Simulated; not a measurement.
# Ga3Nb, PBE: a self-consistent calculation at fixed positions

Program: an electronic-structure code (development build), plane waves with its own PAW datasets. The cell is strained, with displaced atoms. It was generated, and needn't be a real material.

## Input

Lengths are in Å, energies in eV and positions fractional. Keys for the starting density, mixing and convergence are left out.

```yaml
crystal:
  lattice:
    - [-0.001152, 3.776891, 0.001068]
    - [3.777674, -0.001152, 0.001572]
    - [1.886457, 1.886643, -4.331988]
  atoms:
    - { symbol: Ga, position: [0.495639, 0.529392, 0.934849] }
    - { symbol: Ga, position: [0.77025, 0.268202, 0.530845] }
    - { symbol: Ga, position: [0.212453, 0.703281, 0.53416] }
    - { symbol: Nb, position: [0.018439, 0.029433, 0.942627] }
kpoints:
  mp_grid: { grid: [5, 5, 4], shift: [0.0, 0.0, 0.5] }
magnetization:
  spin_polarized: false
scf:
  occupations: { method: fermi_dirac }
  lower_state_search: "off"
hamiltonian:
  pseudopotentials: { kind: paw }
  xc: pbe
basis:
  ecutwfc: 420
```

## Result

- Free energy: -15900.8827 eV per cell, -3975.2207 eV per atom (its zero depends on the PAW datasets)
- Energy extrapolated to zero smearing: -15900.8707 eV per cell
- Valence electrons: 52
- k-points at the start of the run: 50
- Spin: not polarised

Electrons near each atom are the smooth valence density's integral over a sphere (radii in Å: Ga 1.40, Nb 1.40). The spheres may overlap, only waves up to 11 Å⁻¹ are summed, and the values aren't ionic charges.

| Atom | Electrons |
|---|---|
| Ga 1 | 12.48 |
| Ga 2 | 12.47 |
| Ga 3 | 12.49 |
| Nb 4 | 11.66 |

Long-wave Fourier components of the smooth valence density, as its integral over the cell times exp(-iG·r), in electrons:

| h k l | d, Å | Re | Im |
|---|---|---|---|
| 0 0 1 | 4.333 | -2.43 | 11.9 |
| 0 1 0 | 3.464 | -5.78 | -0.07 |
| 1 0 0 | 3.463 | 1.63 | -1.05 |
| 0 1 1 | 3.462 | 2.01 | -1.18 |
| 1 0 1 | 3.462 | -4.48 | -1.67 |
| 1 -1 0 | 2.672 | -2.77 | 2.79 |
| 1 1 1 | 2.670 | -1.62 | 3.43 |
| 0 1 -1 | 2.296 | 0.71 | 2.81 |
| 1 0 -1 | 2.295 | -5.87 | -0.08 |
| 1 0 2 | 2.294 | 1.01 | -3.96 |
| 0 1 2 | 2.294 | -4.88 | -1.26 |
| 1 -1 1 | 2.274 | 25.1 | 2.75 |
| 1 1 0 | 2.274 | 25.9 | -0.55 |
| 1 -1 -1 | 2.274 | 26.9 | -0.26 |

This state isn't known to be the ground state.
